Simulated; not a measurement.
# PbSb6Zn, RPBE: a self-consistent calculation at fixed positions

Program: an electronic-structure code (development build), plane waves with its own PAW datasets. The cell is a known structure type with other elements put in, then strained and with its atoms displaced. It was generated, and needn't be a real material.

## Input

Lengths are in Å, energies in eV and positions fractional. Keys for the starting density, mixing and convergence are left out.

```yaml
crystal:
  lattice:
    - [3.290018, 5.698478, -6.0e-06]
    - [-3.290032, 5.698486, -2.0e-06]
    - [1.0e-06, -3.798988, 5.95695]
  atoms:
    - { symbol: Pb, position: [0.50056, 0.491074, 0.495642] }
    - { symbol: Sb, position: [0.240327, 0.616059, 0.757179] }
    - { symbol: Sb, position: [0.898538, 0.244345, 0.763405] }
    - { symbol: Sb, position: [0.617564, 0.905253, 0.76192] }
    - { symbol: Sb, position: [0.756128, 0.381163, 0.234608] }
    - { symbol: Sb, position: [0.095436, 0.76322, 0.240738] }
    - { symbol: Sb, position: [0.368543, 0.10321, 0.237664] }
    - { symbol: Zn, position: [0.996016, 0.997587, 0.990143] }
kpoints:
  mp_grid: { grid: [4, 4, 3], shift: [0.5, 0.5, 0.5] }
magnetization:
  spin_polarized: false
scf:
  occupations: { method: fermi_dirac, width: 0.0627 }
  lower_state_search: "off"
hamiltonian:
  pseudopotentials: { kind: paw }
  xc: rpbe
basis:
  ecutwfc: 420
```

## Result

- Free energy: -54196.9086 eV per cell, -6774.6136 eV per atom (its zero depends on the PAW datasets)
- Energy extrapolated to zero smearing: -54196.8765 eV per cell
- Valence electrons: 116
- k-points at the start of the run: 24
- Spin: not polarised

Electrons near each atom are the smooth valence density's integral over a sphere (radii in Å: Pb 1.40, Sb 1.40, Zn 1.40). The spheres may overlap, only waves up to 11 Å⁻¹ are summed, and the values aren't ionic charges.

| Atom | Electrons |
|---|---|
| Pb 1 | 12.59 |
| Sb 2 | 13.08 |
| Sb 3 | 13.09 |
| Sb 4 | 13.06 |
| Sb 5 | 13.07 |
| Sb 6 | 13.06 |
| Sb 7 | 13.10 |
| Zn 8 | 12.07 |

Long-wave Fourier components of the smooth valence density, as its integral over the cell times exp(-iG·r), in electrons:

| h k l | d, Å | Re | Im |
|---|---|---|---|
| 0 0 1 | 5.957 | 4.73 | 0.38 |
| 0 1 0 | 5.429 | 2.65 | -1.20 |
| 1 1 -1 | 5.429 | 3.50 | -0.75 |
| 1 0 0 | 5.429 | 3.22 | -0.07 |
| 0 1 -1 | 4.805 | 27.1 | -0.59 |
| 1 0 -1 | 4.805 | 27.6 | 0.77 |
| 1 1 0 | 4.805 | 27.2 | 0.79 |
| 0 1 1 | 3.516 | 12.9 | 0.46 |
| 1 1 -2 | 3.516 | 12.8 | -0.47 |
| 1 0 1 | 3.516 | 12.2 | 1.01 |
| 1 -1 0 | 3.290 | -9.60 | -1.08 |
| 1 2 -1 | 3.290 | -10.5 | 0.92 |
| 2 1 -1 | 3.290 | -11.4 | -0.81 |
| 1 0 -2 | 3.028 | -1.01 | -0.26 |

This state isn't known to be the ground state.
